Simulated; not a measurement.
# Br8Na2Ti3, a composed functional: a self-consistent calculation at fixed positions

Program: an electronic-structure code (development build), plane waves with its own PAW datasets. The cell is a known structure type with other elements put in, then strained and with its atoms displaced. It was generated, and needn't be a real material.

## Input

Lengths are in Å, energies in eV and positions fractional. Keys for the starting density, mixing and convergence are left out.

```yaml
crystal:
  lattice:
    - [3.994479, 6.958201, -0.03615]
    - [-3.975265, 6.947108, -0.03111]
    - [-0.010861, -4.669445, 7.125942]
  atoms:
    - { symbol: Br, position: [0.111367, 0.571587, 0.786148] }
    - { symbol: Br, position: [0.080427, 0.109354, 0.755945] }
    - { symbol: Br, position: [0.588025, 0.094262, 0.78413] }
    - { symbol: Br, position: [0.901315, 0.410579, 0.217475] }
    - { symbol: Br, position: [0.426811, 0.891111, 0.213392] }
    - { symbol: Br, position: [0.910299, 0.880949, 0.203249] }
    - { symbol: Na, position: [0.159484, 0.152613, 0.47612] }
    - { symbol: Na, position: [0.835905, 0.847823, 0.520565] }
    - { symbol: Br, position: [0.414832, 0.395272, 0.216928] }
    - { symbol: Br, position: [0.608356, 0.588717, 0.793807] }
    - { symbol: Ti, position: [0.492757, 0.505159, 0.991047] }
    - { symbol: Ti, position: [0.995414, 0.496579, 0.989711] }
    - { symbol: Ti, position: [0.49788, 0.010779, 0.007289] }
kpoints:
  mp_grid: { grid: [3, 3, 3], shift: [0.0, 0.5, 0.5] }
magnetization:
  spin_polarized: false
scf:
  occupations: { method: fermi_dirac, width: 0.0797 }
  lower_state_search: "off"
hamiltonian:
  pseudopotentials: { kind: paw }
  xc: { exchange: { pbe: 0.39, rpbe: 0.61 }, correlation: vwn5 }
basis:
  ecutwfc: 420
```

## Result

- Free energy: -33208.9760 eV per cell, -2554.5366 eV per atom (its zero depends on the PAW datasets)
- Energy extrapolated to zero smearing: -33208.7629 eV per cell
- Valence electrons: 110
- k-points at the start of the run: 14
- Spin: not polarised

Electrons near each atom are the smooth valence density's integral over a sphere (radii in Å: Br 1.40, Na 1.40, Ti 1.40). The spheres may overlap, only waves up to 11 Å⁻¹ are summed, and the values aren't ionic charges.

| Atom | Electrons |
|---|---|
| Br 1 | 6.18 |
| Br 2 | 6.16 |
| Br 3 | 6.15 |
| Br 4 | 6.14 |
| Br 5 | 6.17 |
| Br 6 | 6.17 |
| Na 7 | 8.17 |
| Na 8 | 8.16 |
| Br 9 | 6.14 |
| Br 10 | 6.17 |
| Ti 11 | 10.64 |
| Ti 12 | 10.65 |
| Ti 13 | 10.59 |

Long-wave Fourier components of the smooth valence density, as its integral over the cell times exp(-iG·r), in electrons:

| h k l | d, Å | Re | Im |
|---|---|---|---|
| 0 0 1 | 7.103 | 25.8 | 0.77 |
| 1 1 -1 | 6.628 | -3.23 | 0.60 |
| 1 0 0 | 6.573 | -2.35 | 0.93 |
| 0 1 0 | 6.563 | -2.72 | -0.99 |
| 1 0 -1 | 5.821 | -18.2 | -0.64 |
| 0 1 -1 | 5.805 | -20.5 | 2.11 |
| 1 1 0 | 5.797 | -17.9 | 0.14 |
| 1 1 -2 | 4.249 | -16.7 | 0.48 |
| 0 1 1 | 4.211 | -18.0 | -0.95 |
| 1 0 1 | 4.210 | -18.4 | 1.49 |
| 2 1 -1 | 4.011 | 5.98 | 0.31 |
| 1 2 -1 | 4.002 | 6.22 | 1.88 |
| 1 -1 0 | 3.985 | 5.93 | 0.68 |
| 1 0 -2 | 3.639 | -3.90 | 0.11 |

This state isn't known to be the ground state.
